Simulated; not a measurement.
# Ni4S8, a composed functional: a self-consistent calculation at fixed positions

Program: an electronic-structure code (development build), plane waves with its own PAW datasets. The cell is a slab in vacuum. It was generated, and needn't be a real material.

## Input

Lengths are in Å, energies in eV and positions fractional. Keys for the starting density, mixing and convergence are left out.

```yaml
crystal:
  lattice:
    - [7.78799, 0.0, 0.0]
    - [-3.834147, -7.028469, 0.0]
    - [0.0, 0.0, 19.90000146]
  atoms:
    - { symbol: Ni, position: [0.007709, 0.94965, 0.42713565] }
    - { symbol: Ni, position: [0.031249, 0.45246, 0.42861881] }
    - { symbol: Ni, position: [0.518241, 0.94982, 0.43265346] }
    - { symbol: Ni, position: [0.541064, 0.463061, 0.43202689] }
    - { symbol: S, position: [0.694231, 0.298847, 0.46364193] }
    - { symbol: S, position: [0.60825, 0.656174, 0.53189608] }
    - { symbol: S, position: [0.118484, 0.36595, 0.52929646] }
    - { symbol: S, position: [0.338971, 0.879282, 0.53438983] }
    - { symbol: S, position: [0.694333, 0.310597, 0.57286435] }
    - { symbol: S, position: [0.771928, 0.950495, 0.49445717] }
    - { symbol: S, position: [0.261036, 0.219347, 0.49600096] }
    - { symbol: S, position: [0.039773, 0.719441, 0.4975486] }
kpoints:
  mp_grid: { grid: [3, 3, 1], shift: [0.5, 0.5, 0.0] }
magnetization:
  spin_polarized: false
scf:
  occupations: { method: fermi_dirac }
  lower_state_search: "off"
hamiltonian:
  pseudopotentials: { kind: paw }
  xc: { exchange: r2scan, correlation: pbe }
efield:
  axis: 3
  dipole_correction: true
  amplitude: 0.095
basis:
  ecutwfc: 500
```

## Result

- Free energy: -30615.7730 eV per cell, -2551.3144 eV per atom (its zero depends on the PAW datasets)
- Energy extrapolated to zero smearing: -30615.5991 eV per cell
- Valence electrons: 120
- k-points at the start of the run: 5
- Spin: not polarised

Electrons near each atom are the smooth valence density's integral over a sphere (radii in Å: Ni 1.38, S 1.32). The spheres may overlap, only waves up to 11 Å⁻¹ are summed, and the values aren't ionic charges.

| Atom | Electrons |
|---|---|
| Ni 1 | 17.26 |
| Ni 2 | 17.21 |
| Ni 3 | 17.22 |
| Ni 4 | 17.29 |
| S 5 | 5.36 |
| S 6 | 5.14 |
| S 7 | 5.29 |
| S 8 | 5.17 |
| S 9 | 5.11 |
| S 10 | 5.28 |
| S 11 | 5.30 |
| S 12 | 5.20 |

Long-wave Fourier components of the smooth valence density, as its integral over the cell times exp(-iG·r), in electrons:

| h k l | d, Å | Re | Im |
|---|---|---|---|
| 0 0 1 | 19.900 | -111 | -25.8 |
| 0 0 2 | 9.950 | 85.1 | 45.8 |
| 0 1 0 | 7.029 | -1.58 | -2.48 |
| 1 0 0 | 6.837 | -0.82 | 5.91 |
| 1 -1 0 | 6.788 | -2.38 | -1.45 |
| 0 0 3 | 6.633 | -49.6 | -55.8 |
| 0 1 1 | 6.627 | 2.09 | 1.13 |
| 0 1 -1 | 6.627 | 0.54 | 3.03 |
| 1 0 1 | 6.466 | 1.68 | -7.28 |
| 1 0 -1 | 6.466 | 0.17 | -3.03 |
| 1 -1 1 | 6.424 | 2.26 | -0.25 |
| 1 -1 -1 | 6.424 | 1.71 | 2.56 |
| 0 1 2 | 5.741 | -1.67 | 0.60 |
| 0 1 -2 | 5.741 | 0.52 | -2.63 |

This state isn't known to be the ground state.
